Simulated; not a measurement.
# NaBiCs2Ti6, PBE: a self-consistent calculation at fixed positions

Program: an electronic-structure code (development build), plane waves with its own PAW datasets. The cell is a known structure type with other elements put in, then strained and with its atoms displaced. It was generated, and needn't be a real material.

## Input

Lengths are in Å, energies in eV and positions fractional. Keys for the starting density, mixing and convergence are left out.

```yaml
crystal:
  lattice:
    - [0.027789, 5.084399, 5.12789]
    - [5.061751, 0.056314, 5.099365]
    - [5.134708, 5.128832, -0.016643]
  atoms:
    - { symbol: Na, position: [0.970655, 0.996952, 0.015826] }
    - { symbol: Bi, position: [0.508379, 0.49697, 0.49473] }
    - { symbol: Cs, position: [0.302921, 0.249088, 0.231066] }
    - { symbol: Cs, position: [0.732624, 0.765865, 0.74893] }
    - { symbol: Ti, position: [0.723587, 0.249255, 0.268926] }
    - { symbol: Ti, position: [0.257297, 0.750717, 0.239717] }
    - { symbol: Ti, position: [0.255059, 0.776688, 0.704226] }
    - { symbol: Ti, position: [0.741044, 0.268998, 0.759071] }
    - { symbol: Ti, position: [0.265727, 0.224717, 0.758446] }
    - { symbol: Ti, position: [0.756882, 0.722105, 0.253414] }
kpoints:
  mp_grid: { grid: [3, 3, 3], shift: [0.5, 0.5, 0.0] }
magnetization:
  spin_polarized: false
scf:
  occupations: { method: cold, width: 0.0213 }
  lower_state_search: "off"
hamiltonian:
  pseudopotentials: { kind: paw }
  xc: pbe
basis:
  ecutwfc: 420
```

## Result

- Free energy: -40204.6715 eV per cell, -4020.4672 eV per atom (its zero depends on the PAW datasets)
- Energy extrapolated to zero smearing: -40204.6716 eV per cell
- Valence electrons: 114
- k-points at the start of the run: 14
- Spin: not polarised

Electrons near each atom are the smooth valence density's integral over a sphere (radii in Å: Na 1.40, Bi 1.40, Cs 1.40, Ti 1.40). The spheres may overlap, only waves up to 11 Å⁻¹ are summed, and the values aren't ionic charges.

| Atom | Electrons |
|---|---|
| Na 1 | 8.87 |
| Bi 2 | 13.63 |
| Cs 3 | 6.71 |
| Cs 4 | 6.71 |
| Ti 5 | 10.80 |
| Ti 6 | 10.66 |
| Ti 7 | 10.69 |
| Ti 8 | 10.70 |
| Ti 9 | 10.61 |
| Ti 10 | 10.77 |

Long-wave Fourier components of the smooth valence density, as its integral over the cell times exp(-iG·r), in electrons:

| h k l | d, Å | Re | Im |
|---|---|---|---|
| 0 0 1 | 5.935 | -6.22 | -1.54 |
| 1 1 1 | 5.909 | -2.96 | 0.55 |
| 1 0 0 | 5.865 | -10.9 | 2.38 |
| 0 1 0 | 5.822 | -3.16 | -0.22 |
| 1 1 0 | 5.122 | 27.3 | -0.32 |
| 0 1 1 | 5.083 | 27.2 | 1.15 |
| 1 0 1 | 5.078 | 27.1 | 1.66 |
| 1 1 2 | 3.629 | 8.93 | -1.21 |
| 1 0 -1 | 3.624 | 8.15 | 0.66 |
| 2 1 1 | 3.610 | 7.20 | 3.20 |
| 0 1 -1 | 3.602 | 7.60 | -5.09 |
| 1 2 1 | 3.592 | 8.26 | -5.48 |
| 1 -1 0 | 3.557 | 7.48 | -7.40 |
| 1 1 -1 | 3.095 | -7.59 | 3.39 |

This state isn't known to be the ground state.
